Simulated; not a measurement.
# As2C2La2, r2SCAN: a self-consistent calculation at fixed positions

Program: an electronic-structure code (development build), plane waves with its own PAW datasets. The cell is a known structure type with other elements put in, at an estimated volume. It was generated, and needn't be a real material.

## Input

Lengths are in Å, energies in eV and positions fractional. Keys for the starting density, mixing and convergence are left out.

```yaml
crystal:
  lattice:
    - [0.0, 4.056645, 0.0]
    - [4.056645, 0.0, 0.0]
    - [2.028322, 2.028322, -7.242278]
  atoms:
    - { symbol: As, position: [0.0, 0.0, 0.0] }
    - { symbol: As, position: [0.75, 0.25, 0.5] }
    - { symbol: C, position: [0.16511, 0.16511, 0.66978] }
    - { symbol: C, position: [0.91511, 0.41511, 0.16978] }
    - { symbol: La, position: [0.5808, 0.5808, 0.8384] }
    - { symbol: La, position: [0.3308, 0.8308, 0.3384] }
kpoints:
  mp_grid: { grid: [5, 5, 3], shift: [0.0, 0.0, 0.0] }
magnetization:
  spin_polarized: false
scf:
  occupations: { method: methfessel_paxton, width: 0.0126 }
  lower_state_search: "off"
hamiltonian:
  pseudopotentials: { kind: paw }
  xc: r2scan
basis:
  ecutwfc: 500
```

## Result

- Free energy: -22761.2004 eV per cell, -3793.5334 eV per atom (its zero depends on the PAW datasets)
- Energy extrapolated to zero smearing: -22761.2004 eV per cell
- Valence electrons: 60
- k-points at the start of the run: 24
- Spin: not polarised

Electrons near each atom are the smooth valence density's integral over a sphere (radii in Å: As 1.40, C 1.06, La 1.40). The spheres may overlap, only waves up to 11 Å⁻¹ are summed, and the values aren't ionic charges.

| Atom | Electrons |
|---|---|
| As 1 | 14.15 |
| As 2 | 14.15 |
| C 3 | 3.36 |
| C 4 | 3.36 |
| La 5 | 8.19 |
| La 6 | 8.19 |

Long-wave Fourier components of the smooth valence density, as its integral over the cell times exp(-iG·r), in electrons:

| h k l | d, Å | Re | Im |
|---|---|---|---|
| 0 1 0 | 3.906 | 8.37 | -7.81 |
| 0 1 1 | 3.906 | 8.37 | 7.81 |
| 1 0 0 | 3.906 | 7.81 | 8.37 |
| 1 0 1 | 3.906 | 7.81 | -8.37 |
| 0 0 2 | 3.621 | 14.8 | 4.70 |
| 0 1 2 | 3.106 | 3.64 | -11.7 |
| 0 1 -1 | 3.106 | 3.64 | 11.7 |
| 1 0 2 | 3.106 | 11.7 | 3.64 |
| 1 0 -1 | 3.106 | 11.7 | -3.64 |
| 1 1 2 | 2.667 | 19.9 | 8.85 |
| 1 -1 1 | 2.667 | 19.9 | 8.85 |
| 1 -1 -1 | 2.667 | 19.9 | -8.85 |
| 1 1 0 | 2.667 | 19.9 | -8.84 |
| 0 1 3 | 2.357 | 14.0 | 8.29 |

This state isn't known to be the ground state.
